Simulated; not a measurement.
# Ge2Rb2Zn2, a composed functional: a self-consistent calculation at fixed positions

Program: an electronic-structure code (development build), plane waves with its own PAW datasets. The cell is a known structure type with other elements put in, at an estimated volume. It was generated, and needn't be a real material.

## Input

Lengths are in Å, energies in eV and positions fractional. Keys for the starting density, mixing and convergence are left out.

```yaml
crystal:
  lattice:
    - [4.555157, 0.0, 0.0]
    - [-2.277578, 3.944886, 0.0]
    - [0.0, 0.0, 9.867633]
  atoms:
    - { symbol: Ge, position: [0.3333, 0.6667, 0.25] }
    - { symbol: Ge, position: [0.6666, 0.3333, 0.75] }
    - { symbol: Rb, position: [0.0, 0.0, 0.0] }
    - { symbol: Rb, position: [0.0, 0.0, 0.5] }
    - { symbol: Zn, position: [0.3333, 0.6667, 0.75] }
    - { symbol: Zn, position: [0.6666, 0.3333, 0.25] }
kpoints:
  mp_grid: { grid: [5, 5, 2], shift: [0.0, 0.0, 0.0] }
magnetization:
  spin_polarized: false
scf:
  occupations: { method: fermi_dirac, width: 0.0592 }
  lower_state_search: "off"
hamiltonian:
  pseudopotentials: { kind: paw }
  xc: { exchange: r2scan, correlation: pbesol }
basis:
  ecutwfc: 500
```

## Result

- Free energy: -21846.6116 eV per cell, -3641.1019 eV per atom (its zero depends on the PAW datasets)
- Energy extrapolated to zero smearing: -21846.5616 eV per cell
- Valence electrons: 70
- k-points at the start of the run: 18
- Spin: not polarised

Electrons near each atom are the smooth valence density's integral over a sphere (radii in Å: Ge 1.40, Rb 1.40, Zn 1.40). The spheres may overlap, only waves up to 11 Å⁻¹ are summed, and the values aren't ionic charges.

| Atom | Electrons |
|---|---|
| Ge 1 | 12.78 |
| Ge 2 | 12.78 |
| Rb 3 | 7.49 |
| Rb 4 | 7.49 |
| Zn 5 | 11.10 |
| Zn 6 | 11.10 |

Long-wave Fourier components of the smooth valence density, as its integral over the cell times exp(-iG·r), in electrons:

| h k l | d, Å | Re | Im |
|---|---|---|---|
| 0 0 2 | 4.934 | -31.9 | 0.00 |
| 0 1 0 | 3.945 | -9.59 | 0.00 |
| 1 -1 0 | 3.945 | -9.61 | -0.01 |
| 1 0 0 | 3.945 | -9.61 | -0.01 |
| 0 1 1 | 3.663 | 2.57 | 0.00 |
| 0 1 -1 | 3.663 | -2.57 | 0.00 |
| 1 0 1 | 3.663 | -2.57 | 0.00 |
| 1 0 -1 | 3.663 | 2.57 | 0.00 |
| 1 -1 1 | 3.663 | 2.57 | 0.00 |
| 1 -1 -1 | 3.663 | -2.57 | 0.00 |
| 0 1 2 | 3.081 | 27.0 | 0.00 |
| 0 1 -2 | 3.081 | 27.0 | 0.00 |
| 1 0 2 | 3.081 | 27.0 | 0.01 |
| 1 0 -2 | 3.081 | 27.0 | 0.01 |

This state isn't known to be the ground state.
